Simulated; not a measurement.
# Ni8B4, r2SCAN: a self-consistent calculation at fixed positions

Program: an electronic-structure code (development build), plane waves with its own PAW datasets. The cell is a known structure type with other elements put in, at an estimated volume. It was generated, and needn't be a real material.

## Input

Lengths are in Å, energies in eV and positions fractional. Keys for the starting density, mixing and convergence are left out.

```yaml
crystal:
  lattice:
    - [5.110631, 0.0, 0.0]
    - [0.0, 3.752825, 0.0]
    - [0.0, 0.0, 7.015331]
  atoms:
    - { symbol: Ni, position: [0.167, 0.25, 0.577] }
    - { symbol: Ni, position: [0.333, 0.75, 0.077] }
    - { symbol: Ni, position: [0.667, 0.25, 0.923] }
    - { symbol: Ni, position: [0.833, 0.75, 0.423] }
    - { symbol: Ni, position: [0.026, 0.25, 0.2] }
    - { symbol: Ni, position: [0.474, 0.75, 0.7] }
    - { symbol: Ni, position: [0.526, 0.25, 0.3] }
    - { symbol: Ni, position: [0.974, 0.75, 0.8] }
    - { symbol: B, position: [0.73, 0.25, 0.6] }
    - { symbol: B, position: [0.77, 0.75, 0.1] }
    - { symbol: B, position: [0.23, 0.25, 0.9] }
    - { symbol: B, position: [0.27, 0.75, 0.4] }
kpoints:
  mp_grid: { grid: [4, 5, 3], shift: [0.5, 0.0, 0.5] }
magnetization:
  spin_polarized: false
scf:
  occupations: { method: gaussian, width: 0.0314 }
  lower_state_search: "off"
hamiltonian:
  pseudopotentials: { kind: paw }
  xc: r2scan
basis:
  ecutwfc: 500
```

## Result

- Free energy: -47385.7216 eV per cell, -3948.8101 eV per atom (its zero depends on the PAW datasets)
- Energy extrapolated to zero smearing: -47385.7180 eV per cell
- Valence electrons: 156
- k-points at the start of the run: 12
- Spin: not polarised

Electrons near each atom are the smooth valence density's integral over a sphere (radii in Å: Ni 1.38, B 1.15). The spheres may overlap, only waves up to 11 Å⁻¹ are summed, and the values aren't ionic charges.

| Atom | Electrons |
|---|---|
| Ni 1 | 17.69 |
| Ni 2 | 17.69 |
| Ni 3 | 17.69 |
| Ni 4 | 17.69 |
| Ni 5 | 17.56 |
| Ni 6 | 17.56 |
| Ni 7 | 17.56 |
| Ni 8 | 17.56 |
| B 9 | 2.47 |
| B 10 | 2.47 |
| B 11 | 2.47 |
| B 12 | 2.47 |

Long-wave Fourier components of the smooth valence density, as the integral over the cell of the density times exp(-iG·r), in electrons:

| h k l | d, Å | Re | Im |
|---|---|---|---|
| 1 0 1 | 4.131 | -7.61 | 0.00 |
| 1 0 -1 | 4.131 | -7.61 | 0.00 |
| 0 0 2 | 3.508 | -12.1 | 0.00 |
| 0 1 1 | 3.309 | -24.1 | 0.00 |
| 0 1 -1 | 3.309 | 24.1 | 0.00 |
| 1 0 2 | 2.892 | -38.8 | 0.00 |
| 1 0 -2 | 2.892 | 38.8 | 0.00 |
| 1 1 1 | 2.778 | 33.9 | 0.00 |
| 1 1 -1 | 2.778 | 33.9 | 0.00 |
| 1 -1 1 | 2.778 | -33.9 | 0.00 |
| 1 -1 -1 | 2.778 | -33.9 | 0.00 |
| 2 0 0 | 2.555 | 18.6 | 0.00 |
| 2 0 1 | 2.401 | 5.14 | 0.00 |
| 2 0 -1 | 2.401 | -5.14 | 0.00 |

This state isn't known to be the ground state. Spin polarisation was switched off, and a magnetic state may lie much lower.
